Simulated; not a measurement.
# Fe3Cr3As3, a composed functional: a self-consistent calculation at fixed positions

Program: an electronic-structure code (development build), plane waves with its own PAW datasets. The cell is a known structure type with other elements put in, then strained and with its atoms displaced. It was generated, and needn't be a real material.

## Input

Lengths are in Å, energies in eV and positions fractional. Keys for the starting density, mixing and convergence are left out.

```yaml
crystal:
  lattice:
    - [6.202365, -0.074528, -0.045358]
    - [-3.165726, 5.592566, 0.124616]
    - [-0.027161, 0.070485, 3.837641]
  atoms:
    - { symbol: Fe, position: [0.24527, 0.008981, 0.974851] }
    - { symbol: Fe, position: [0.750985, 0.751826, 0.987038] }
    - { symbol: Fe, position: [0.987242, 0.252288, 0.975776] }
    - { symbol: Cr, position: [0.580091, 0.999385, 0.482252] }
    - { symbol: Cr, position: [0.432862, 0.410945, 0.499563] }
    - { symbol: Cr, position: [0.026517, 0.569345, 0.474309] }
    - { symbol: As, position: [0.014422, 0.022936, 0.495871] }
    - { symbol: As, position: [0.341054, 0.667656, 0.001257] }
    - { symbol: As, position: [0.656346, 0.32902, 0.015887] }
kpoints:
  mp_grid: { grid: [4, 3, 5], shift: [0.5, 0.5, 0.0] }
magnetization:
  spin_polarized: false
scf:
  occupations: { method: methfessel_paxton, width: 0.0133 }
  lower_state_search: "off"
hamiltonian:
  pseudopotentials: { kind: paw }
  xc: { exchange: { pbe: 0.24, b88: 0.76 }, correlation: lda }
basis:
  ecutwfc: 420
```

## Result

- Free energy: -38465.0427 eV per cell, -4273.8936 eV per atom (its zero depends on the PAW datasets)
- Energy extrapolated to zero smearing: -38465.0426 eV per cell
- Valence electrons: 135
- k-points at the start of the run: 30
- Spin: not polarised

Electrons near each atom are the smooth valence density's integral over a sphere (radii in Å: Fe 1.40, Cr 1.40, As 1.40). The spheres may overlap, only waves up to 11 Å⁻¹ are summed, and the values aren't ionic charges.

| Atom | Electrons |
|---|---|
| Fe 1 | 15.92 |
| Fe 2 | 15.82 |
| Fe 3 | 15.91 |
| Cr 4 | 13.17 |
| Cr 5 | 13.25 |
| Cr 6 | 13.16 |
| As 7 | 14.47 |
| As 8 | 14.43 |
| As 9 | 14.49 |

Long-wave Fourier components of the smooth valence density, as its integral over the cell times exp(-iG·r), in electrons:

| h k l | d, Å | Re | Im |
|---|---|---|---|
| 0 1 0 | 5.551 | 5.31 | -4.13 |
| 1 -1 0 | 5.468 | 4.76 | 1.80 |
| 1 0 0 | 5.361 | 3.67 | -1.28 |
| 0 0 1 | 3.835 | 17.8 | 0.55 |
| 1 -2 0 | 3.211 | 12.7 | -5.83 |
| 0 1 1 | 3.211 | -0.78 | 4.49 |
| 1 -1 -1 | 3.185 | 0.33 | -4.93 |
| 1 1 0 | 3.146 | 8.29 | -7.25 |
| 1 0 1 | 3.128 | -0.03 | 4.39 |
| 1 0 -1 | 3.111 | -3.57 | 1.15 |
| 0 1 -1 | 3.103 | -2.19 | -0.53 |
| 2 -1 0 | 3.100 | 3.29 | 9.93 |
| 1 -1 1 | 3.096 | -0.96 | 2.39 |
| 0 2 0 | 2.776 | 6.49 | -2.34 |

This state isn't known to be the ground state.
